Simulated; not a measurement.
# Cs2Tb2Au2Se6, revPBE: a self-consistent calculation at fixed positions

Program: an electronic-structure code (development build), plane waves with its own PAW datasets. The cell is a known structure type with other elements put in, at an estimated volume. It was generated, and needn't be a real material.

## Input

Lengths are in Å, energies in eV and positions fractional. Keys for the starting density, mixing and convergence are left out.

```yaml
crystal:
  lattice:
    - [3.984728, 0.0, 0.0]
    - [1.992364, -8.086355, 0.0]
    - [0.0, 0.0, -10.428901]
  atoms:
    - { symbol: Cs, position: [0.74457, 0.51086, 0.75] }
    - { symbol: Cs, position: [0.25543, 0.48914, 0.25] }
    - { symbol: Tb, position: [0.0, 0.0, 0.0] }
    - { symbol: Tb, position: [0.0, 0.0, 0.5] }
    - { symbol: Au, position: [0.46521, 0.06958, 0.75] }
    - { symbol: Au, position: [0.53479, 0.93042, 0.25] }
    - { symbol: Se, position: [0.38538, 0.22924, 0.9511] }
    - { symbol: Se, position: [0.61462, 0.77076, 0.4511] }
    - { symbol: Se, position: [0.61462, 0.77076, 0.0489] }
    - { symbol: Se, position: [0.38538, 0.22924, 0.5489] }
    - { symbol: Se, position: [0.05833, 0.88334, 0.75] }
    - { symbol: Se, position: [0.94167, 0.11666, 0.25] }
kpoints:
  mp_grid: { grid: [5, 3, 2], shift: [0.0, 0.0, 0.5] }
magnetization:
  spin_polarized: false
scf:
  occupations: { method: fermi_dirac, width: 0.0409 }
  lower_state_search: "off"
hamiltonian:
  pseudopotentials: { kind: paw }
  xc: revpbe
basis:
  ecutwfc: 420
```

## Result

- Free energy: -90418.9659 eV per cell, -7534.9138 eV per atom (its zero depends on the PAW datasets)
- Energy extrapolated to zero smearing: -90418.8564 eV per cell
- Valence electrons: 190
- k-points at the start of the run: 8
- Spin: not polarised

Electrons near each atom are the smooth valence density's integral over a sphere (radii in Å: Cs 1.40, Tb 1.40, Au 1.40, Se 1.40). The spheres may overlap, only waves up to 11 Å⁻¹ are summed, and the values aren't ionic charges.

| Atom | Electrons |
|---|---|
| Cs 1 | 6.72 |
| Cs 2 | 6.72 |
| Tb 3 | 16.99 |
| Tb 4 | 16.99 |
| Au 5 | 18.07 |
| Au 6 | 18.07 |
| Se 7 | 15.15 |
| Se 8 | 15.15 |
| Se 9 | 15.15 |
| Se 10 | 15.15 |
| Se 11 | 15.22 |
| Se 12 | 15.22 |

Long-wave Fourier components of the smooth valence density, as its integral over the cell times exp(-iG·r), in electrons:

| h k l | d, Å | Re | Im |
|---|---|---|---|
| 0 1 0 | 8.086 | 82.1 | 0.00 |
| 0 1 1 | 6.390 | 11.4 | 0.00 |
| 0 1 -1 | 6.390 | -11.4 | 0.00 |
| 0 0 2 | 5.215 | 5.25 | 0.00 |
| 0 1 2 | 4.382 | -1.53 | 0.00 |
| 0 1 -2 | 4.382 | -1.53 | 0.00 |
| 0 2 0 | 4.043 | 8.85 | 0.00 |
| 1 0 0 | 3.869 | -14.6 | 0.00 |
| 1 1 0 | 3.869 | -14.6 | 0.00 |
| 0 2 1 | 3.770 | 1.48 | 0.00 |
| 0 2 -1 | 3.770 | -1.48 | 0.00 |
| 1 0 1 | 3.627 | 16.0 | 0.00 |
| 1 0 -1 | 3.627 | -16.0 | 0.00 |
| 1 1 1 | 3.627 | -16.0 | 0.00 |

This state isn't known to be the ground state.
